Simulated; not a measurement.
# Si15C16, PBE: a self-consistent calculation at fixed positions

Program: an electronic-structure code (development build), plane waves with its own PAW datasets. The cell is a slab in vacuum. It was generated, and needn't be a real material. It carries a charge of -2 e.

## Input

Lengths are in Å, energies in eV and positions fractional. Keys for the starting density, mixing and convergence are left out.

```yaml
crystal:
  lattice:
    - [12.47257875, 0.0, 0.0]
    - [-6.23628938, 10.80157005, 0.0]
    - [0.0, 0.0, 12.0]
  atoms:
    - { symbol: Si, position: [0.0, 0.25, 0.5] }
    - { symbol: Si, position: [0.0, 0.5, 0.5] }
    - { symbol: Si, position: [0.0, 0.75, 0.5] }
    - { symbol: Si, position: [0.25, 0.0, 0.5] }
    - { symbol: Si, position: [0.25, 0.25, 0.5] }
    - { symbol: Si, position: [0.25, 0.5, 0.5] }
    - { symbol: Si, position: [0.25, 0.75, 0.5] }
    - { symbol: Si, position: [0.5, 0.0, 0.5] }
    - { symbol: Si, position: [0.5, 0.25, 0.5] }
    - { symbol: Si, position: [0.5, 0.5, 0.5] }
    - { symbol: Si, position: [0.5, 0.75, 0.5] }
    - { symbol: Si, position: [0.75, 0.0, 0.5] }
    - { symbol: Si, position: [0.75, 0.25, 0.5] }
    - { symbol: Si, position: [0.75, 0.5, 0.5] }
    - { symbol: Si, position: [0.75, 0.75, 0.5] }
    - { symbol: C, position: [0.083333333, 0.166666667, 0.5], spin: 0.05 }
    - { symbol: C, position: [0.083333333, 0.416666667, 0.5] }
    - { symbol: C, position: [0.083333333, 0.666666667, 0.5] }
    - { symbol: C, position: [0.083333333, 0.916666667, 0.5], spin: -0.05 }
    - { symbol: C, position: [0.333333333, 0.166666667, 0.5] }
    - { symbol: C, position: [0.333333333, 0.416666667, 0.5] }
    - { symbol: C, position: [0.333333333, 0.666666667, 0.5] }
    - { symbol: C, position: [0.333333333, 0.916666667, 0.5] }
    - { symbol: C, position: [0.583333333, 0.166666667, 0.5] }
    - { symbol: C, position: [0.583333333, 0.416666667, 0.5] }
    - { symbol: C, position: [0.583333333, 0.666666667, 0.5] }
    - { symbol: C, position: [0.583333333, 0.916666667, 0.5] }
    - { symbol: C, position: [0.833333333, 0.166666667, 0.5] }
    - { symbol: C, position: [0.833333333, 0.416666667, 0.5] }
    - { symbol: C, position: [0.833333333, 0.666666667, 0.5] }
    - { symbol: C, position: [0.833333333, 0.916666667, 0.5], spin: -0.05 }
kpoints:
  mp_grid: { grid: [2, 2, 1], shift: [0.0, 0.0, 0.0] }
magnetization:
  spin_polarized: true
scf:
  occupations: { method: fermi_dirac }
  lower_state_search: "off"
hamiltonian:
  pseudopotentials: { kind: paw }
  xc: pbe
basis:
  ecutwfc: 420
total_charge: -2
```

## Result

- Free energy: -13536.1702 eV per cell, -436.6507 eV per atom (its zero depends on the PAW datasets)
- Valence electrons: 126
- Spin: collinear
- Total spin moment of the cell: about -2.0 μB

Electrons near each atom are the smooth valence density's integral over a sphere (radii in Å: Si 1.40, C 1.06). The spheres may overlap, only waves up to 11 Å⁻¹ are summed, and the values aren't ionic charges. The spin moments are the program's own, from other spheres that don't overlap.

| Atom | Electrons | Spin moment, μB |
|---|---|---|
| Si 1 | 4.37 | -0.01 |
| Si 2 | 4.37 | 0.00 |
| Si 3 | 4.37 | -0.01 |
| Si 4 | 4.37 | -0.01 |
| Si 5 | 4.37 | -0.01 |
| Si 6 | 4.36 | 0.00 |
| Si 7 | 4.36 | 0.00 |
| Si 8 | 4.37 | 0.00 |
| Si 9 | 4.37 | 0.00 |
| Si 10 | 4.37 | 0.00 |
| Si 11 | 4.36 | 0.00 |
| Si 12 | 4.37 | -0.01 |
| Si 13 | 4.37 | 0.00 |
| Si 14 | 4.37 | 0.00 |
| Si 15 | 4.37 | -0.01 |
| C 16 | 3.76 | -0.33 |
| C 17 | 4.16 | -0.02 |
| C 18 | 4.16 | -0.02 |
| C 19 | 3.76 | -0.33 |
| C 20 | 4.16 | 0.00 |
| C 21 | 4.16 | -0.02 |
| C 22 | 4.17 | 0.00 |
| C 23 | 4.16 | -0.02 |
| C 24 | 4.17 | 0.00 |
| C 25 | 4.17 | 0.00 |
| C 26 | 4.16 | -0.02 |
| C 27 | 4.16 | -0.02 |
| C 28 | 4.16 | 0.00 |
| C 29 | 4.17 | 0.00 |
| C 30 | 4.16 | 0.00 |
| C 31 | 3.76 | -0.33 |

Long-wave Fourier components of the smooth valence density, as the integral over the cell of the density times exp(-iG·r), in electrons:

| h k l | d, Å | Re | Im |
|---|---|---|---|
| 0 0 1 | 12.000 | -119 | 0.00 |
| 0 1 0 | 10.802 | -3.26 | 0.01 |
| 1 0 0 | 10.802 | -3.26 | -0.01 |
| 1 -1 0 | 10.802 | -3.26 | 0.01 |
| 0 1 1 | 8.028 | 3.08 | -0.01 |
| 0 1 -1 | 8.028 | 3.08 | -0.01 |
| 1 0 1 | 8.028 | 3.08 | 0.01 |
| 1 0 -1 | 8.028 | 3.08 | 0.01 |
| 1 -1 1 | 8.028 | 3.08 | -0.01 |
| 1 -1 -1 | 8.028 | 3.08 | -0.01 |
| 1 1 0 | 6.236 | -2.72 | 0.00 |
| 1 -2 0 | 6.236 | -2.72 | 0.00 |
| 2 -1 0 | 6.236 | -2.72 | 0.00 |
| 0 0 2 | 6.000 | 100 | 0.00 |

This state isn't known to be the ground state.
